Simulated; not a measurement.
# AuKS2, a composed functional: a self-consistent calculation at fixed positions

Program: an electronic-structure code (development build), plane waves with its own PAW datasets. The cell is disordered. It was generated, and needn't be a real material.

## Input

Lengths are in Å, energies in eV and positions fractional. Keys for the starting density, mixing and convergence are left out.

```yaml
crystal:
  lattice:
    - [4.717978, 0.489724, -0.232885]
    - [0.456852, 4.824117, -0.211105]
    - [-0.509073, 0.001197, 4.843219]
  atoms:
    - { symbol: Au, position: [0.08094, 0.601314, 0.578434] }
    - { symbol: K, position: [0.52419, 0.03653, 0.661203] }
    - { symbol: S, position: [0.809694, 0.305088, 0.191786] }
    - { symbol: S, position: [0.332945, 0.655932, 0.121593] }
kpoints:
  mp_grid: { grid: [4, 4, 4], shift: [0.0, 0.0, 0.0] }
magnetization:
  spin_polarized: false
scf:
  occupations: { method: tetrahedron }
  lower_state_search: "off"
hamiltonian:
  pseudopotentials: { kind: paw }
  xc: { exchange: r2scan, correlation: pbe }
basis:
  ecutwfc: 500
```

## Result

- Free energy: -16516.0051 eV per cell, -4129.0013 eV per atom (its zero depends on the PAW datasets)
- Valence electrons: 40
- k-points at the start of the run: 36
- Spin: not polarised

Electrons near each atom are the smooth valence density's integral over a sphere (radii in Å: Au 1.40, K 1.40, S 1.32). The spheres may overlap, only waves up to 11 Å⁻¹ are summed, and the values aren't ionic charges.

| Atom | Electrons |
|---|---|
| Au 1 | 17.67 |
| K 2 | 7.86 |
| S 3 | 5.06 |
| S 4 | 5.05 |

Long-wave Fourier components of the smooth valence density, as its integral over the cell times exp(-iG·r), in electrons:

| h k l | d, Å | Re | Im |
|---|---|---|---|
| 0 0 1 | 4.812 | -12.6 | 6.04 |
| 0 1 0 | 4.753 | -9.71 | 7.13 |
| 1 0 0 | 4.605 | 6.15 | -6.10 |
| 1 1 0 | 3.681 | -5.21 | 12.6 |
| 1 0 -1 | 3.598 | -11.3 | 3.56 |
| 0 1 -1 | 3.421 | 8.21 | -7.14 |
| 0 1 1 | 3.342 | 1.18 | -3.52 |
| 1 1 -1 | 3.133 | 18.0 | -1.14 |
| 1 0 1 | 3.109 | -4.31 | 4.68 |
| 1 -1 0 | 3.029 | -20.9 | 0.65 |
| 1 1 1 | 2.751 | 0.92 | -18.8 |
| 1 -1 -1 | 2.662 | 7.82 | 8.86 |
| 1 -1 1 | 2.475 | 11.4 | -3.38 |
| 0 0 2 | 2.406 | 2.45 | -13.9 |

This state isn't known to be the ground state.
